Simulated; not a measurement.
# Ho2Ag2Sn2, r2SCAN: a self-consistent calculation at fixed positions

Program: an electronic-structure code (development build), plane waves with its own PAW datasets. The cell is strained, with displaced atoms. It was generated, and needn't be a real material.

## Input

Lengths are in Å, energies in eV and positions fractional. Keys for the starting density, mixing and convergence are left out.

```yaml
crystal:
  lattice:
    - [2.249867, 4.05804, 0.022218]
    - [-2.36236, 4.122988, 0.005099]
    - [0.026812, 0.0247, 7.219377]
  atoms:
    - { symbol: Ho, position: [0.9727, 0.028286, 0.026431] }
    - { symbol: Ho, position: [0.015674, 0.936899, 0.499565] }
    - { symbol: Ag, position: [0.301723, 0.385764, 0.703204] }
    - { symbol: Ag, position: [0.63631, 0.691507, 0.157906] }
    - { symbol: Sn, position: [0.342058, 0.318903, 0.283122] }
    - { symbol: Sn, position: [0.628281, 0.669206, 0.760102] }
kpoints:
  mp_grid: { grid: [5, 5, 3], shift: [0.5, 0.0, 0.5] }
magnetization:
  spin_polarized: false
scf:
  occupations: { method: fermi_dirac }
  lower_state_search: standard
hamiltonian:
  pseudopotentials: { kind: paw }
  xc: r2scan
basis:
  ecutwfc: 500
```

## Result

- Free energy: -49943.6365 eV per cell, -8323.9394 eV per atom (its zero depends on the PAW datasets)
- Energy extrapolated to zero smearing: -49943.2487 eV per cell
- Valence electrons: 108
- k-points at the start of the run: 38
- Spin: not polarised

Electrons near each atom are the smooth valence density's integral over a sphere (radii in Å: Ho 1.40, Ag 1.40, Sn 1.40). The spheres may overlap, only waves up to 11 Å⁻¹ are summed, and the values aren't ionic charges.

| Atom | Electrons |
|---|---|
| Ho 1 | 18.94 |
| Ho 2 | 18.96 |
| Ag 3 | 18.31 |
| Ag 4 | 18.29 |
| Sn 5 | 12.47 |
| Sn 6 | 12.48 |

Long-wave Fourier components of the smooth valence density, as its integral over the cell times exp(-iG·r), in electrons:

| h k l | d, Å | Re | Im |
|---|---|---|---|
| 0 0 1 | 7.219 | 2.46 | -0.87 |
| 1 1 0 | 4.089 | 10.1 | 4.16 |
| 0 1 0 | 4.065 | 4.55 | 7.20 |
| 1 0 0 | 3.969 | 4.43 | -2.90 |
| 0 0 2 | 3.610 | -6.09 | -20.8 |
| 1 1 1 | 3.569 | -6.92 | -17.4 |
| 1 1 -1 | 3.548 | 5.40 | -17.3 |
| 0 1 -1 | 3.547 | -1.35 | 12.8 |
| 0 1 1 | 3.537 | 4.51 | -5.34 |
| 1 0 1 | 3.493 | 4.25 | 15.1 |
| 1 0 -1 | 3.464 | -11.1 | 16.0 |
| 1 1 2 | 2.716 | 30.5 | 1.62 |
| 0 1 -2 | 2.704 | 31.7 | 1.53 |
| 1 1 -2 | 2.697 | 40.5 | -1.48 |

This state isn't known to be the ground state.
